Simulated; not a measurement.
# I2Sb2Se4Mn2, PBE with spin-orbit coupling: a self-consistent calculation at fixed positions

Program: an electronic-structure code (development build), plane waves with its own PAW datasets. The cell is strained, with displaced atoms. It was generated, and needn't be a real material.

## Input

Lengths are in Å, energies in eV and positions fractional. Keys for the starting density, mixing and convergence are left out.

```yaml
crystal:
  lattice:
    - [0.06892, 4.197036, -0.074241]
    - [6.489629, -1.984796, 0.099661]
    - [0.124541, 0.189663, -9.985519]
  atoms:
    - { symbol: I, position: [0.389831, 0.72843, 0.916712] }
    - { symbol: I, position: [0.639542, 0.272278, 0.07796] }
    - { symbol: Sb, position: [0.272986, 0.577217, 0.326058] }
    - { symbol: Sb, position: [0.743519, 0.402596, 0.6912] }
    - { symbol: Se, position: [0.069601, 0.13031, 0.756274] }
    - { symbol: Se, position: [0.941701, 0.85381, 0.267196] }
    - { symbol: Se, position: [0.339986, 0.720867, 0.537364] }
    - { symbol: Se, position: [0.630725, 0.234023, 0.444785] }
    - { symbol: Mn, position: [0.01987, 0.022743, 0.501818] }
    - { symbol: Mn, position: [0.017204, 0.006374, 0.011875] }
kpoints:
  mp_grid: { grid: [5, 3, 2], shift: [0.0, 0.5, 0.5] }
magnetization:
  noncollinear: true
  spin_orbit: true
scf:
  occupations: { method: fermi_dirac }
hamiltonian:
  pseudopotentials: { kind: paw_fr }
  xc: pbe
total_charge: -1
basis:
  ecutwfc: 420
```

## Result

- Free energy: -57670.4266 eV per cell, -5767.0427 eV per atom (its zero depends on the PAW datasets)
- Energy extrapolated to zero smearing: -57670.1982 eV per cell
- Valence electrons: 159
- k-points at the start of the run: 15
- Spin: spinor wavefunctions, with every site's spin moment under 0.01 μB

Electrons near each atom are the smooth valence density's integral over a sphere (radii in Å: I 1.40, Sb 1.40, Se 1.40, Mn 1.40). The spheres may overlap, only waves up to 11 Å⁻¹ are summed, and the values aren't ionic charges.

| Atom | Electrons |
|---|---|
| I 1 | 15.11 |
| I 2 | 15.11 |
| Sb 3 | 13.15 |
| Sb 4 | 12.95 |
| Se 5 | 14.98 |
| Se 6 | 14.98 |
| Se 7 | 15.15 |
| Se 8 | 15.00 |
| Mn 9 | 14.26 |
| Mn 10 | 14.12 |

Long-wave Fourier components of the smooth valence density, as its integral over the cell times exp(-iG·r), in electrons:

| h k l | d, Å | Re | Im |
|---|---|---|---|
| 0 0 1 | 9.981 | -13.9 | -1.40 |
| 0 1 0 | 6.522 | 18.5 | -3.11 |
| 0 1 1 | 5.465 | 17.3 | -1.39 |
| 0 1 -1 | 5.455 | -5.41 | -0.29 |
| 0 0 2 | 4.991 | 20.3 | 6.58 |
| 1 0 0 | 4.032 | 12.2 | -3.39 |
| 0 1 2 | 3.967 | -0.18 | -0.13 |
| 0 1 -2 | 3.960 | 33.4 | -0.70 |
| 1 -1 0 | 3.953 | 2.90 | 0.90 |
| 1 0 1 | 3.786 | 3.93 | 3.86 |
| 1 -1 1 | 3.719 | 0.28 | -1.67 |
| 1 0 -1 | 3.692 | -4.77 | 3.42 |
| 1 -1 -1 | 3.633 | 16.1 | -1.57 |
| 0 0 3 | 3.327 | 6.47 | -7.95 |

A later search on this cell and these settings reached a state 352 meV per atom lower, so the state above isn't the ground state.
